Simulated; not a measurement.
# Br, r2SCAN: a self-consistent calculation at fixed positions

Program: an electronic-structure code (development build), plane waves with its own PAW datasets. The system is an isolated atom, molecule or cluster in a periodic box.

## Input

Lengths are in Å, energies in eV and positions fractional. Keys for the starting density, mixing and convergence are left out.

```yaml
crystal:
  lattice:
    - [9.433043, 0.0, 0.0]
    - [0.0, 8.323452, 0.0]
    - [0.0, 0.0, 10.678413]
  atoms:
    - { symbol: Br, position: [0.378033, 0.985059, 0.289821] }
kpoints:
  mp_grid: { grid: [1, 1, 1], shift: [0.0, 0.0, 0.0] }
magnetization:
  spin_polarized: false
scf:
  occupations: { method: fermi_dirac }
  lower_state_search: "off"
hamiltonian:
  pseudopotentials: { kind: paw }
  xc: r2scan
basis:
  ecutwfc: 500
```

## Result

- Free energy: -2791.2787 eV per cell, -2791.2787 eV per atom (its zero depends on the PAW datasets)
- Energy extrapolated to zero smearing: -2791.1435 eV per cell
- Valence electrons: 7
- k-points at the start of the run: 1
- Spin: not polarised

Electrons near each atom are the smooth valence density's integral over a sphere (radii in Å: Br 1.40). The spheres may overlap, only waves up to 11 Å⁻¹ are summed, and the values aren't ionic charges.

| Atom | Electrons |
|---|---|
| Br 1 | 5.72 |

Long-wave Fourier components of the smooth valence density, as its integral over the cell times exp(-iG·r), in electrons:

| h k l | d, Å | Re | Im |
|---|---|---|---|
| 0 0 1 | 10.678 | -1.61 | -6.30 |
| 1 0 0 | 9.433 | -4.59 | -4.41 |
| 0 1 0 | 8.323 | 6.17 | 0.58 |
| 1 0 1 | 7.070 | -2.92 | 5.14 |
| 1 0 -1 | 7.070 | 5.03 | -3.11 |
| 0 1 1 | 6.565 | -0.90 | -5.69 |
| 0 1 -1 | 6.565 | -1.94 | 5.42 |
| 1 1 0 | 6.241 | -3.68 | -4.27 |
| 1 -1 0 | 6.241 | -4.41 | -3.51 |
| 1 1 1 | 5.388 | -3.00 | 4.30 |
| 1 1 -1 | 5.388 | 4.70 | -2.33 |
| 1 -1 1 | 5.388 | -2.15 | 4.78 |
| 1 -1 -1 | 5.388 | 4.18 | -3.16 |
| 0 0 2 | 5.339 | -4.58 | 2.50 |

This state isn't known to be the ground state.
